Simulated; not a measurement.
# Pb4Y2, a composed functional: a self-consistent calculation at fixed positions

Program: an electronic-structure code (development build), plane waves with its own PAW datasets. The cell is a known structure type with other elements put in, at an estimated volume, with no exact symmetry. It was generated, and needn't be a real material.

## Input

Lengths are in Å, energies in eV and positions fractional. Keys for the starting density, mixing and convergence are left out.

```yaml
crystal:
  lattice:
    - [-2.39921602, 3.9824658, 4.28220393]
    - [5.27880241, 0.00796586, 0.2758514]
    - [2.41195804, 4.15712144, -4.43949045]
  atoms:
    - { symbol: Pb, position: [0.23929, 0.185148, 0.894569] }
    - { symbol: Pb, position: [0.631717, 0.210083, 0.300127] }
    - { symbol: Pb, position: [0.776367, 0.814025, 0.123382] }
    - { symbol: Pb, position: [0.383575, 0.860134, 0.718761] }
    - { symbol: "Y", position: [0.799871, 0.516246, 0.688373] }
    - { symbol: "Y", position: [0.208493, 0.457451, 0.321297] }
kpoints:
  mp_grid: { grid: [3, 4, 3], shift: [0.5, 0.0, 0.5] }
magnetization:
  spin_polarized: false
scf:
  occupations: { method: fermi_dirac, width: 0.0651 }
  lower_state_search: "off"
hamiltonian:
  pseudopotentials: { kind: paw }
  xc: { exchange: rpbe, correlation: lda }
basis:
  ecutwfc: 420
```

## Result

- Free energy: -55873.0011 eV per cell, -9312.1668 eV per atom (its zero depends on the PAW datasets)
- Energy extrapolated to zero smearing: -55872.9645 eV per cell
- Valence electrons: 78
- k-points at the start of the run: 19
- Spin: not polarised

Electrons near each atom are the smooth valence density's integral over a sphere (radii in Å: Pb 1.40, Y 1.40). The spheres may overlap, only waves up to 11 Å⁻¹ are summed, and the values aren't ionic charges.

| Atom | Electrons |
|---|---|
| Pb 1 | 12.13 |
| Pb 2 | 12.17 |
| Pb 3 | 12.12 |
| Pb 4 | 12.15 |
| Y 5 | 8.75 |
| Y 6 | 8.74 |

Long-wave Fourier components of the smooth valence density, as its integral over the cell times exp(-iG·r), in electrons:

| h k l | d, Å | Re | Im |
|---|---|---|---|
| 0 0 1 | 6.139 | 4.60 | -0.43 |
| 1 0 0 | 5.911 | -8.94 | 0.55 |
| 0 1 0 | 4.755 | 2.67 | -3.39 |
| 1 0 -1 | 4.478 | -10.8 | -0.17 |
| 0 1 1 | 4.428 | 2.66 | 4.74 |
| 1 -1 0 | 4.404 | -1.08 | -4.19 |
| 1 -1 -1 | 4.341 | 9.11 | 3.61 |
| 1 0 1 | 4.068 | 17.3 | -2.54 |
| 0 1 -1 | 3.324 | 13.7 | -1.50 |
| 1 1 0 | 3.259 | -14.5 | -0.91 |
| 1 -1 1 | 3.114 | 23.3 | -3.08 |
| 0 0 2 | 3.070 | -18.4 | 1.79 |
| 1 1 1 | 3.069 | 17.9 | -3.35 |
| 1 -1 -2 | 3.048 | 16.0 | 2.34 |

This state isn't known to be the ground state.
